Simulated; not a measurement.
# Zr4Cu2S8, PBE: a self-consistent calculation at fixed positions

Program: an electronic-structure code (development build), plane waves with its own PAW datasets. The cell is disordered. It was generated, and needn't be a real material.

## Input

Lengths are in Å, energies in eV and positions fractional. Keys for the starting density, mixing and convergence are left out.

```yaml
crystal:
  lattice:
    - [6.95426, -0.96028, 0.253419]
    - [-0.008261, 5.940186, -0.880043]
    - [0.523521, 0.22861, 7.529744]
  atoms:
    - { symbol: Zr, position: [0.355757, 0.390824, 0.747508] }
    - { symbol: Zr, position: [0.684841, 0.596343, 0.03964] }
    - { symbol: Zr, position: [0.393923, 0.997365, 0.149664] }
    - { symbol: Zr, position: [0.692903, 0.348784, 0.403564] }
    - { symbol: Cu, position: [0.098981, 0.751862, 0.897913] }
    - { symbol: Cu, position: [0.641163, 0.859668, 0.517551] }
    - { symbol: S, position: [0.31354, 0.507275, 0.247559] }
    - { symbol: S, position: [0.039077, 0.0314, 0.679786] }
    - { symbol: S, position: [0.863841, 0.354515, 0.731602] }
    - { symbol: S, position: [0.003466, 0.794637, 0.270689] }
    - { symbol: S, position: [0.263548, 0.809742, 0.49119] }
    - { symbol: S, position: [0.037824, 0.175786, 0.099106] }
    - { symbol: S, position: [0.084202, 0.252968, 0.422885] }
    - { symbol: S, position: [0.72, 0.998122, 0.852347] }
kpoints:
  mp_grid: { grid: [3, 3, 3], shift: [0.0, 0.0, 0.5] }
magnetization:
  spin_polarized: false
scf:
  occupations: { method: fermi_dirac }
  lower_state_search: "off"
hamiltonian:
  pseudopotentials: { kind: paw }
  xc: pbe
basis:
  ecutwfc: 420
```

## Result

- Free energy: -37196.1963 eV per cell, -2656.8712 eV per atom (its zero depends on the PAW datasets)
- Energy extrapolated to zero smearing: -37195.9520 eV per cell
- Valence electrons: 134
- k-points at the start of the run: 14
- Spin: not polarised

Electrons near each atom are the smooth valence density's integral over a sphere (radii in Å: Zr 1.40, Cu 1.40, S 1.32). The spheres may overlap, only waves up to 11 Å⁻¹ are summed, and the values aren't ionic charges.

| Atom | Electrons |
|---|---|
| Zr 1 | 9.66 |
| Zr 2 | 9.76 |
| Zr 3 | 9.72 |
| Zr 4 | 9.75 |
| Cu 5 | 18.16 |
| Cu 6 | 18.07 |
| S 7 | 5.15 |
| S 8 | 5.28 |
| S 9 | 5.22 |
| S 10 | 5.11 |
| S 11 | 5.15 |
| S 12 | 5.08 |
| S 13 | 5.21 |
| S 14 | 5.16 |

Long-wave Fourier components of the smooth valence density, as its integral over the cell times exp(-iG·r), in electrons:

| h k l | d, Å | Re | Im |
|---|---|---|---|
| 0 0 1 | 7.473 | -1.85 | 4.17 |
| 1 0 0 | 6.928 | 0.79 | 2.01 |
| 0 1 0 | 5.912 | 7.00 | 18.5 |
| 1 0 1 | 5.312 | 16.0 | -5.87 |
| 0 1 -1 | 4.890 | -2.77 | 9.56 |
| 1 0 -1 | 4.877 | 12.3 | -24.0 |
| 1 -1 0 | 4.822 | 0.25 | -2.40 |
| 0 1 1 | 4.419 | -11.7 | 6.73 |
| 1 -1 1 | 4.347 | -6.19 | -21.7 |
| 1 1 0 | 4.231 | 1.88 | 3.05 |
| 1 -1 -1 | 3.810 | 1.10 | -26.6 |
| 0 0 2 | 3.736 | 12.7 | 8.45 |
| 1 1 -1 | 3.717 | 26.3 | 0.86 |
| 1 1 1 | 3.647 | -5.86 | 11.2 |

This state isn't known to be the ground state.
